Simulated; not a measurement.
# In4Hg4, LDA: a self-consistent calculation at fixed positions

Program: an electronic-structure code (development build), plane waves with its own PAW datasets. The cell is strained, with displaced atoms. It was generated, and needn't be a real material.

## Input

Lengths are in Å, energies in eV and positions fractional. Keys for the starting density, mixing and convergence are left out.

```yaml
crystal:
  lattice:
    - [5.234546, 2.953483, -0.074185]
    - [-1.870343, 5.245097, -4.283762]
    - [-1.871814, 1.099141, 4.343234]
  atoms:
    - { symbol: In, position: [0.228677, 0.137116, 0.611125] }
    - { symbol: In, position: [0.278951, 0.612426, 0.097843] }
    - { symbol: In, position: [0.774148, 0.351827, 0.841962] }
    - { symbol: In, position: [0.747394, 0.845988, 0.461386] }
    - { symbol: Hg, position: [0.002807, 0.968351, 0.947738] }
    - { symbol: Hg, position: [0.023674, 0.493889, 0.531355] }
    - { symbol: Hg, position: [0.454066, 0.35304, 0.194283] }
    - { symbol: Hg, position: [0.51126, 0.76797, 0.802505] }
kpoints:
  mp_grid: { grid: [3, 3, 4], shift: [0.0, 0.5, 0.5] }
magnetization:
  spin_polarized: false
scf:
  occupations: { method: methfessel_paxton, width: 0.0211 }
  lower_state_search: "off"
hamiltonian:
  pseudopotentials: { kind: paw }
  xc: lda
basis:
  ecutwfc: 420
```

## Result

- Free energy: -75914.1135 eV per cell, -9489.2642 eV per atom (its zero depends on the PAW datasets)
- Energy extrapolated to zero smearing: -75914.1135 eV per cell
- Valence electrons: 132
- k-points at the start of the run: 18
- Spin: not polarised

Electrons near each atom are the smooth valence density's integral over a sphere (radii in Å: In 1.40, Hg 1.40). The spheres may overlap, only waves up to 11 Å⁻¹ are summed, and the values aren't ionic charges.

| Atom | Electrons |
|---|---|
| In 1 | 11.47 |
| In 2 | 12.20 |
| In 3 | 11.46 |
| In 4 | 11.61 |
| Hg 5 | 18.72 |
| Hg 6 | 18.73 |
| Hg 7 | 19.07 |
| Hg 8 | 18.69 |

Long-wave Fourier components of the smooth valence density, as its integral over the cell times exp(-iG·r), in electrons:

| h k l | d, Å | Re | Im |
|---|---|---|---|
| 0 1 0 | 6.734 | -10.8 | 5.40 |
| 1 0 0 | 5.821 | 1.55 | -6.46 |
| 1 1 0 | 4.598 | 2.35 | 1.17 |
| 0 0 1 | 4.569 | 6.46 | 15.0 |
| 0 1 -1 | 4.315 | 18.6 | -11.5 |
| 1 -1 0 | 4.232 | 14.3 | 10.0 |
| 1 0 -1 | 4.020 | -2.30 | -13.7 |
| 1 1 -1 | 3.970 | 10.6 | 9.00 |
| 0 1 1 | 3.406 | -2.31 | 15.5 |
| 0 2 0 | 3.367 | 3.91 | 21.8 |
| 1 0 1 | 3.280 | -18.6 | 5.81 |
| 1 -1 1 | 3.116 | 1.49 | -10.6 |
| 0 2 -1 | 3.106 | -6.31 | 10.5 |
| 1 -1 -1 | 3.095 | 17.7 | 8.43 |

This state isn't known to be the ground state.
